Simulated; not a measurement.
# Ca4OSb2, r2SCAN: a self-consistent calculation at fixed positions

Program: an electronic-structure code (development build), plane waves with its own PAW datasets. The cell is strained, with displaced atoms. It was generated, and needn't be a real material. It carries a charge of -1 e.

## Input

Lengths are in Å, energies in eV and positions fractional. Keys for the starting density, mixing and convergence are left out.

```yaml
crystal:
  lattice:
    - [-0.001901, 4.848295, -0.055111]
    - [4.575609, -0.001901, 0.023625]
    - [2.24558, 2.51948, -8.434824]
  atoms:
    - { symbol: Ca, position: [0.490065, 0.964278, 0.006156], spin: 0.1429 }
    - { symbol: Ca, position: [0.003355, 0.51743, 0.995711], spin: 0.1429 }
    - { symbol: Ca, position: [0.360763, 0.340667, 0.329354], spin: 0.1429 }
    - { symbol: Ca, position: [0.682581, 0.67566, 0.661882], spin: 0.1429 }
    - { symbol: O, position: [0.487763, 0.505692, 0.004546], spin: 0.1429 }
    - { symbol: Sb, position: [0.121287, 0.110454, 0.73213], spin: 0.1429 }
    - { symbol: Sb, position: [0.87926, 0.842812, 0.275825], spin: 0.1429 }
kpoints:
  mp_grid: { grid: [4, 4, 2], shift: [0.0, 0.5, 0.5] }
magnetization:
  spin_polarized: true
scf:
  occupations: { method: fermi_dirac, width: 0.0892 }
hamiltonian:
  pseudopotentials: { kind: paw }
  xc: r2scan
basis:
  ecutwfc: 500
total_charge: -1.0
```

## Result

- Free energy: -20854.1733 eV per cell, -2979.1676 eV per atom (its zero depends on the PAW datasets)
- Energy extrapolated to zero smearing: -20854.1174 eV per cell
- Valence electrons: 77
- k-points at the start of the run: 16
- Spin: collinear
- Total spin moment of the cell: about 0.3 μB

Electrons near each atom are the smooth valence density's integral over a sphere (radii in Å: Ca 1.40, O 0.95, Sb 1.40). The spheres may overlap, only waves up to 11 Å⁻¹ are summed, and the values aren't ionic charges. The spin moments are the program's own, from other spheres that don't overlap.

| Atom | Electrons | Spin moment, μB |
|---|---|---|
| Ca 1 | 8.71 | 0.01 |
| Ca 2 | 8.58 | 0.01 |
| Ca 3 | 8.41 | 0.03 |
| Ca 4 | 8.40 | 0.04 |
| O 5 | 5.69 | 0.00 |
| Sb 6 | 13.29 | -0.01 |
| Sb 7 | 13.29 | 0.00 |

Long-wave Fourier components of the smooth valence density, as the integral over the cell of the density times exp(-iG·r), in electrons:

| h k l | d, Å | Re | Im |
|---|---|---|---|
| 0 0 1 | 8.417 | 11.0 | -0.43 |
| 1 0 1 | 4.687 | 1.56 | -0.02 |
| 1 0 0 | 4.630 | 4.01 | 0.00 |
| 0 1 0 | 4.426 | 2.71 | 5.29 |
| 0 1 1 | 4.404 | 2.22 | 4.33 |
| 0 0 2 | 4.209 | -9.27 | 0.24 |
| 1 0 2 | 3.710 | -10.7 | 0.11 |
| 1 0 -1 | 3.627 | -8.52 | -4.01 |
| 0 1 -1 | 3.564 | -9.22 | -1.33 |
| 0 1 2 | 3.529 | -9.47 | 0.14 |
| 1 -1 0 | 3.328 | 23.9 | -2.88 |
| 1 1 1 | 3.326 | 23.9 | -0.43 |
| 1 -1 1 | 3.120 | -16.8 | 1.93 |
| 1 1 2 | 3.102 | -17.1 | -0.48 |

This state isn't known to be the ground state.
